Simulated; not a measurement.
# Pd3Sb, PBE: a self-consistent calculation at fixed positions

Program: an electronic-structure code (development build), plane waves with its own PAW datasets. The cell is a known structure type with other elements put in, then strained and with its atoms displaced. It was generated, and needn't be a real material.

## Input

Lengths are in Å, energies in eV and positions fractional. Keys for the starting density, mixing and convergence are left out.

```yaml
crystal:
  lattice:
    - [4.119679, 0.019496, 0.003458]
    - [0.019496, 4.086362, -0.000144]
    - [0.003458, -0.000144, 4.032215]
  atoms:
    - { symbol: Pd, position: [0.021415, 0.48686, 0.480519] }
    - { symbol: Pd, position: [0.497954, 0.014231, 0.485015] }
    - { symbol: Pd, position: [0.487496, 0.488149, 0.997599] }
    - { symbol: Sb, position: [0.997181, 0.004448, 0.030768] }
kpoints:
  mp_grid: { grid: [5, 5, 5], shift: [0.5, 0.5, 0.0] }
magnetization:
  spin_polarized: false
scf:
  occupations: { method: fermi_dirac }
  lower_state_search: "off"
hamiltonian:
  pseudopotentials: { kind: paw }
  xc: pbe
basis:
  ecutwfc: 420
```

## Result

- Free energy: -27404.2859 eV per cell, -6851.0715 eV per atom (its zero depends on the PAW datasets)
- Energy extrapolated to zero smearing: -27404.2313 eV per cell
- Valence electrons: 69
- k-points at the start of the run: 63
- Spin: not polarised

Electrons near each atom are the smooth valence density's integral over a sphere (radii in Å: Pd 1.40, Sb 1.40). The spheres may overlap, only waves up to 11 Å⁻¹ are summed, and the values aren't ionic charges.

| Atom | Electrons |
|---|---|
| Pd 1 | 17.34 |
| Pd 2 | 17.32 |
| Pd 3 | 17.30 |
| Sb 4 | 13.10 |

Long-wave Fourier components of the smooth valence density, as its integral over the cell times exp(-iG·r), in electrons:

| h k l | d, Å | Re | Im |
|---|---|---|---|
| 1 0 0 | 4.120 | -3.34 | -3.00 |
| 0 1 0 | 4.086 | -3.22 | -3.78 |
| 0 0 1 | 4.032 | -3.27 | -4.92 |
| 1 1 0 | 2.915 | -2.86 | 3.12 |
| 1 -1 0 | 2.887 | -2.43 | 1.72 |
| 1 0 1 | 2.884 | -2.89 | -1.21 |
| 1 0 -1 | 2.879 | -2.57 | 3.02 |
| 0 1 -1 | 2.870 | -2.64 | 2.34 |
| 0 1 1 | 2.870 | -3.13 | -0.63 |
| 1 1 1 | 2.364 | 34.4 | 0.97 |
| 1 1 -1 | 2.361 | 34.2 | -0.62 |
| 1 -1 1 | 2.349 | 34.2 | 0.09 |
| 1 -1 -1 | 2.346 | 33.7 | -1.45 |
| 2 0 0 | 2.060 | 28.9 | -0.43 |

This state isn't known to be the ground state.
